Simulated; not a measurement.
# Nb, PBE: a self-consistent calculation at fixed positions

Program: an electronic-structure code (development build), plane waves with its own PAW datasets. The system is an isolated atom, molecule or cluster in a periodic box.

## Input

Lengths are in Å, energies in eV and positions fractional. Keys for the starting density, mixing and convergence are left out.

```yaml
crystal:
  lattice:
    - [9.03221, 0.0, 0.0]
    - [0.0, 5.555745, 0.0]
    - [0.0, 0.0, 8.244716]
  atoms:
    - { symbol: Nb, position: [0.605518, 0.382827, 0.999649] }
kpoints:
  mp_grid: { grid: [1, 1, 1], shift: [0.0, 0.0, 0.0] }
magnetization:
  spin_polarized: false
scf:
  occupations: { method: fermi_dirac }
  lower_state_search: "off"
hamiltonian:
  pseudopotentials: { kind: paw }
  xc: pbe
basis:
  ecutwfc: 420
```

## Result

- Free energy: -4543.8983 eV per cell, -4543.8983 eV per atom (its zero depends on the PAW datasets)
- Energy extrapolated to zero smearing: -4543.5895 eV per cell
- Valence electrons: 13
- k-points at the start of the run: 1
- Spin: not polarised

Electrons near each atom are the smooth valence density's integral over a sphere (radii in Å: Nb 1.40). The spheres may overlap, only waves up to 11 Å⁻¹ are summed, and the values aren't ionic charges.

| Atom | Electrons |
|---|---|
| Nb 1 | 10.76 |

Long-wave Fourier components of the smooth valence density, as its integral over the cell times exp(-iG·r), in electrons:

| h k l | d, Å | Re | Im |
|---|---|---|---|
| 1 0 0 | 9.032 | -9.32 | 7.28 |
| 0 0 1 | 8.245 | 11.6 | 0.03 |
| 1 0 1 | 6.089 | -8.42 | 6.55 |
| 1 0 -1 | 6.089 | -8.40 | 6.58 |
| 0 1 0 | 5.556 | -7.45 | -6.75 |
| 1 1 0 | 4.732 | 9.32 | 0.68 |
| 1 -1 0 | 4.732 | 1.60 | -9.21 |
| 0 1 1 | 4.607 | -6.82 | -6.20 |
| 0 1 -1 | 4.607 | -6.84 | -6.17 |
| 2 0 0 | 4.516 | 2.26 | -9.06 |
| 0 0 2 | 4.122 | 8.83 | 0.04 |
| 1 1 1 | 4.104 | 8.60 | 0.65 |
| 1 1 -1 | 4.104 | 8.60 | 0.61 |
| 1 -1 1 | 4.104 | 1.49 | -8.48 |

This state isn't known to be the ground state.
